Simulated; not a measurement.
# Lu2Cl2O4H4, r2SCAN: a self-consistent calculation at fixed positions

Program: an electronic-structure code (development build), plane waves with its own PAW datasets. The cell is strained, with displaced atoms. It was generated, and needn't be a real material.

## Input

Lengths are in Å, energies in eV and positions fractional. Keys for the starting density, mixing and convergence are left out.

```yaml
crystal:
  lattice:
    - [6.356305, 0.069846, 0.050528]
    - [0.039682, 3.565747, 0.023005]
    - [-1.681638, 0.022406, 6.466352]
  atoms:
    - { symbol: Lu, position: [0.281255, 0.230765, 0.104297] }
    - { symbol: Lu, position: [0.725589, 0.717378, 0.902249] }
    - { symbol: Cl, position: [0.227514, 0.746117, 0.418019] }
    - { symbol: Cl, position: [0.774789, 0.255585, 0.576611] }
    - { symbol: O, position: [0.105782, 0.744115, 0.908982] }
    - { symbol: O, position: [0.885953, 0.248705, 0.089872] }
    - { symbol: H, position: [0.136684, 0.769746, 0.761417] }
    - { symbol: H, position: [0.877425, 0.247395, 0.241035] }
    - { symbol: O, position: [0.543371, 0.757191, 0.150438] }
    - { symbol: O, position: [0.46052, 0.252702, 0.842052] }
    - { symbol: H, position: [0.639235, 0.739781, 0.298107] }
    - { symbol: H, position: [0.369412, 0.237044, 0.691439] }
kpoints:
  mp_grid: { grid: [3, 5, 3], shift: [0.5, 0.5, 0.0] }
magnetization:
  spin_polarized: false
scf:
  occupations: { method: fermi_dirac }
  lower_state_search: "off"
hamiltonian:
  pseudopotentials: { kind: paw }
  xc: r2scan
basis:
  ecutwfc: 500
```

## Result

- Free energy: -34008.6733 eV per cell, -2834.0561 eV per atom (its zero depends on the PAW datasets)
- Energy extrapolated to zero smearing: -34008.6733 eV per cell
- Valence electrons: 92
- k-points at the start of the run: 23
- Spin: not polarised

Electrons near each atom are the smooth valence density's integral over a sphere (radii in Å: Lu 1.40, Cl 1.28, O 0.95, H 0.66). The spheres may overlap, only waves up to 11 Å⁻¹ are summed, and the values aren't ionic charges.

| Atom | Electrons |
|---|---|
| Lu 1 | 22.77 |
| Lu 2 | 22.85 |
| Cl 3 | 6.25 |
| Cl 4 | 6.25 |
| O 5 | 5.83 |
| O 6 | 5.88 |
| H 7 | 0.84 |
| H 8 | 0.91 |
| O 9 | 5.87 |
| O 10 | 5.85 |
| H 11 | 0.91 |
| H 12 | 0.89 |

Long-wave Fourier components of the smooth valence density, as its integral over the cell times exp(-iG·r), in electrons:

| h k l | d, Å | Re | Im |
|---|---|---|---|
| 0 0 1 | 6.479 | 41.1 | -0.73 |
| 1 0 0 | 6.163 | -8.14 | 0.52 |
| 1 0 -1 | 5.135 | 16.0 | 0.34 |
| 1 0 1 | 4.004 | -25.3 | 1.35 |
| 0 1 0 | 3.565 | -1.74 | -0.26 |
| 0 0 2 | 3.240 | 13.6 | -0.47 |
| 1 0 -2 | 3.208 | 24.5 | 0.72 |
| 0 1 1 | 3.140 | -15.3 | -3.13 |
| 1 1 0 | 3.119 | -23.2 | -4.65 |
| 0 1 -1 | 3.107 | 13.1 | 4.10 |
| 2 0 -1 | 3.091 | -21.4 | -0.06 |
| 2 0 0 | 3.082 | -30.1 | 1.41 |
| 1 -1 0 | 3.054 | 22.9 | -6.33 |
| 1 1 -1 | 2.943 | -21.4 | -4.85 |

This state isn't known to be the ground state.
